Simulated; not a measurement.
# Sb3AgPb2, r2SCAN: a self-consistent calculation at fixed positions

Program: an electronic-structure code (development build), plane waves with its own PAW datasets. The cell is a known structure type with other elements put in, at an estimated volume. It was generated, and needn't be a real material.

## Input

Lengths are in Å, energies in eV and positions fractional. Keys for the starting density, mixing and convergence are left out.

```yaml
crystal:
  lattice:
    - [4.247038, 0.0, 0.0]
    - [0.0, 4.247038, 0.0]
    - [0.0, 0.0, 9.30794]
  atoms:
    - { symbol: Sb, position: [0.5, 0.5, 0.0] }
    - { symbol: Ag, position: [0.0, 0.0, 0.0] }
    - { symbol: Pb, position: [0.0, 0.5, 0.734] }
    - { symbol: Pb, position: [0.5, 0.0, 0.266] }
    - { symbol: Sb, position: [0.0, 0.5, 0.382] }
    - { symbol: Sb, position: [0.5, 0.0, 0.618] }
kpoints:
  mp_grid: { grid: [4, 4, 2], shift: [0.0, 0.0, 0.5] }
magnetization:
  spin_polarized: false
scf:
  occupations: { method: gaussian, width: 0.144 }
  lower_state_search: "off"
hamiltonian:
  pseudopotentials: { kind: paw }
  xc: r2scan
basis:
  ecutwfc: 500
```

## Result

- Free energy: -50941.4965 eV per cell, -8490.2494 eV per atom (its zero depends on the PAW datasets)
- Energy extrapolated to zero smearing: -50941.4690 eV per cell
- Valence electrons: 92
- k-points at the start of the run: 6
- Spin: not polarised

Electrons near each atom are the smooth valence density's integral over a sphere (radii in Å: Sb 1.40, Ag 1.40, Pb 1.40). The spheres may overlap, only waves up to 11 Å⁻¹ are summed, and the values aren't ionic charges.

| Atom | Electrons |
|---|---|
| Sb 1 | 13.03 |
| Ag 2 | 17.98 |
| Pb 3 | 12.00 |
| Pb 4 | 12.00 |
| Sb 5 | 12.97 |
| Sb 6 | 12.97 |

Long-wave Fourier components of the smooth valence density, as its integral over the cell times exp(-iG·r), in electrons:

| h k l | d, Å | Re | Im |
|---|---|---|---|
| 0 0 1 | 9.308 | 8.85 | 0.00 |
| 0 0 2 | 4.654 | 9.11 | 0.00 |
| 0 1 0 | 4.247 | 4.07 | 0.00 |
| 1 0 0 | 4.247 | 4.07 | 0.00 |
| 0 1 1 | 3.864 | 4.07 | -4.20 |
| 0 1 -1 | 3.864 | 4.07 | 4.20 |
| 1 0 1 | 3.864 | 4.07 | 4.20 |
| 1 0 -1 | 3.864 | 4.07 | -4.20 |
| 0 1 2 | 3.137 | 3.87 | -15.1 |
| 0 1 -2 | 3.137 | 3.87 | 15.1 |
| 1 0 2 | 3.137 | 3.87 | 15.1 |
| 1 0 -2 | 3.137 | 3.87 | -15.1 |
| 0 0 3 | 3.103 | 37.6 | 0.00 |
| 1 1 0 | 3.003 | -11.1 | 0.00 |

This state isn't known to be the ground state.
